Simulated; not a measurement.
# Si2Mo2PrC, r2SCAN +U: a self-consistent calculation at fixed positions

Program: an electronic-structure code (development build), plane waves with its own PAW datasets. The cell matches entry 8102954 of the Crystallography Open Database, at 0.988 times its volume per atom.

## Input

Lengths are in Å, energies in eV and positions fractional. Keys for the starting density, mixing and convergence are left out.

```yaml
crystal:
  lattice:
    - [4.19740854, 0.0, 0.0]
    - [0.0, 4.19740854, 0.0]
    - [0.0, 0.0, 5.38813023]
  atoms:
    - { symbol: Si, position: [0.5, 0.5, 0.2788] }
    - { symbol: Si, position: [0.5, 0.5, 0.7212] }
    - { symbol: Mo, position: [0.0, 0.5, 0.0], spin: 2.0 }
    - { symbol: Mo, position: [0.5, 0.0, 0.0], spin: 2.0 }
    - { symbol: Pr, position: [0.0, 0.0, 0.5], spin: 2.0 }
    - { symbol: C, position: [0.0, 0.0, 0.0] }
kpoints:
  mp_grid: { grid: [4, 4, 4], shift: [0.0, 0.0, 0.5] }
magnetization:
  spin_polarized: true
scf:
  occupations: { method: fermi_dirac, width: 0.0283 }
hamiltonian:
  pseudopotentials: { kind: paw }
  xc: r2scan
  hubbard:
    projectors: atomic
    sites:
      - { species: Mo, l: d, u_eff: 2.46 }
      - { species: Pr, l: f, u_eff: 5.31 }
total_charge: -2
basis:
  ecutwfc: 500
```

## Result

- Free energy: -18379.9674 eV per cell, -3063.3279 eV per atom (its zero depends on the PAW datasets)
- Energy extrapolated to zero smearing: -18379.9641 eV per cell
- Valence electrons: 55
- k-points at the start of the run: 32 (the crystal's symmetry wasn't imposed)
- Spin: collinear
- Total spin moment of the cell: about 3.4 μB

Electrons near each atom are the smooth valence density's integral over a sphere (radii in Å: Si 1.40, Mo 1.40, Pr 1.40, C 1.06). The spheres may overlap, only waves up to 11 Å⁻¹ are summed, and the values aren't ionic charges. The spin moments are the program's own, from other spheres that don't overlap.

| Atom | Electrons | Spin moment, μB |
|---|---|---|
| Si 1 | 3.92 | -0.03 |
| Si 2 | 3.92 | -0.03 |
| Mo 3 | 13.38 | 0.42 |
| Mo 4 | 13.38 | 0.42 |
| Pr 5 | 10.66 | 2.03 |
| C 6 | 4.12 | -0.09 |

Long-wave Fourier components of the smooth valence density, as its integral over the cell times exp(-iG·r), in electrons:

| h k l | d, Å | Re | Im |
|---|---|---|---|
| 0 0 1 | 5.388 | 15.8 | 0.00 |
| 0 1 0 | 4.197 | 6.89 | 0.00 |
| 1 0 0 | 4.197 | 6.90 | 0.00 |
| 0 1 1 | 3.311 | -3.26 | 0.00 |
| 0 1 -1 | 3.311 | -3.26 | 0.00 |
| 1 0 1 | 3.311 | -3.26 | 0.00 |
| 1 0 -1 | 3.311 | -3.26 | 0.00 |
| 1 1 0 | 2.968 | -5.57 | 0.00 |
| 1 -1 0 | 2.968 | -5.57 | 0.00 |
| 0 0 2 | 2.694 | 19.1 | 0.00 |
| 1 1 1 | 2.600 | -15.8 | 0.00 |
| 1 1 -1 | 2.600 | -15.8 | 0.00 |
| 1 -1 1 | 2.600 | -15.8 | 0.00 |
| 1 -1 -1 | 2.600 | -15.8 | 0.00 |

This state isn't known to be the ground state. An open f shell has many self-consistent states, and a run often ends in a higher one.
